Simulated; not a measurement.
# Te2AsK2, PBE: a self-consistent calculation at fixed positions

Program: an electronic-structure code (development build), plane waves with its own PAW datasets. The cell is a crystal's, with a point defect. It was generated, and needn't be a real material.

## Input

Lengths are in Å, energies in eV and positions fractional. Keys for the starting density, mixing and convergence are left out.

```yaml
crystal:
  lattice:
    - [4.940118, -0.052068, -0.00382]
    - [-2.515151, 4.279742, 0.074857]
    - [-0.007096, 0.156457, 9.102139]
  atoms:
    - { symbol: Te, position: [0.329804, 0.674374, 0.748475] }
    - { symbol: Te, position: [0.663571, 0.334878, 0.257242] }
    - { symbol: As, position: [0.357509, 0.682385, 0.251192] }
    - { symbol: K, position: [0.008616, 0.994068, 0.006393] }
    - { symbol: K, position: [0.982278, 0.963417, 0.496125] }
kpoints:
  mp_grid: { grid: [4, 4, 2], shift: [0.0, 0.5, 0.5] }
magnetization:
  spin_polarized: false
scf:
  occupations: { method: fermi_dirac }
  lower_state_search: "off"
hamiltonian:
  pseudopotentials: { kind: paw }
  xc: pbe
basis:
  ecutwfc: 420
```

## Result

- Free energy: -21893.2602 eV per cell, -4378.6520 eV per atom (its zero depends on the PAW datasets)
- Energy extrapolated to zero smearing: -21893.1569 eV per cell
- Valence electrons: 65
- k-points at the start of the run: 16
- Spin: not polarised

Electrons near each atom are the smooth valence density's integral over a sphere (radii in Å: Te 1.40, As 1.40, K 1.40). The spheres may overlap, only waves up to 11 Å⁻¹ are summed, and the values aren't ionic charges.

| Atom | Electrons |
|---|---|
| Te 1 | 14.00 |
| Te 2 | 14.05 |
| As 3 | 13.81 |
| K 4 | 7.82 |
| K 5 | 7.83 |

Long-wave Fourier components of the smooth valence density, as its integral over the cell times exp(-iG·r), in electrons:

| h k l | d, Å | Re | Im |
|---|---|---|---|
| 0 0 1 | 9.098 | -0.94 | -14.5 |
| 0 0 2 | 4.549 | -23.7 | 0.85 |
| 1 -1 0 | 4.311 | -5.17 | 8.91 |
| 0 1 0 | 4.251 | -3.91 | 13.1 |
| 1 0 0 | 4.232 | -6.76 | -9.36 |
| 1 -1 -1 | 3.923 | 9.56 | -3.40 |
| 0 1 1 | 3.903 | -8.83 | 4.03 |
| 1 -1 1 | 3.868 | -8.74 | 4.29 |
| 1 0 1 | 3.861 | 11.0 | 5.93 |
| 1 0 -1 | 3.814 | -10.1 | -8.45 |
| 0 1 -1 | 3.802 | 9.60 | -5.74 |
| 0 1 2 | 3.160 | 24.8 | -8.88 |
| 1 -1 -2 | 3.158 | 24.4 | -9.22 |
| 1 0 2 | 3.124 | 25.6 | 7.84 |

This state isn't known to be the ground state.
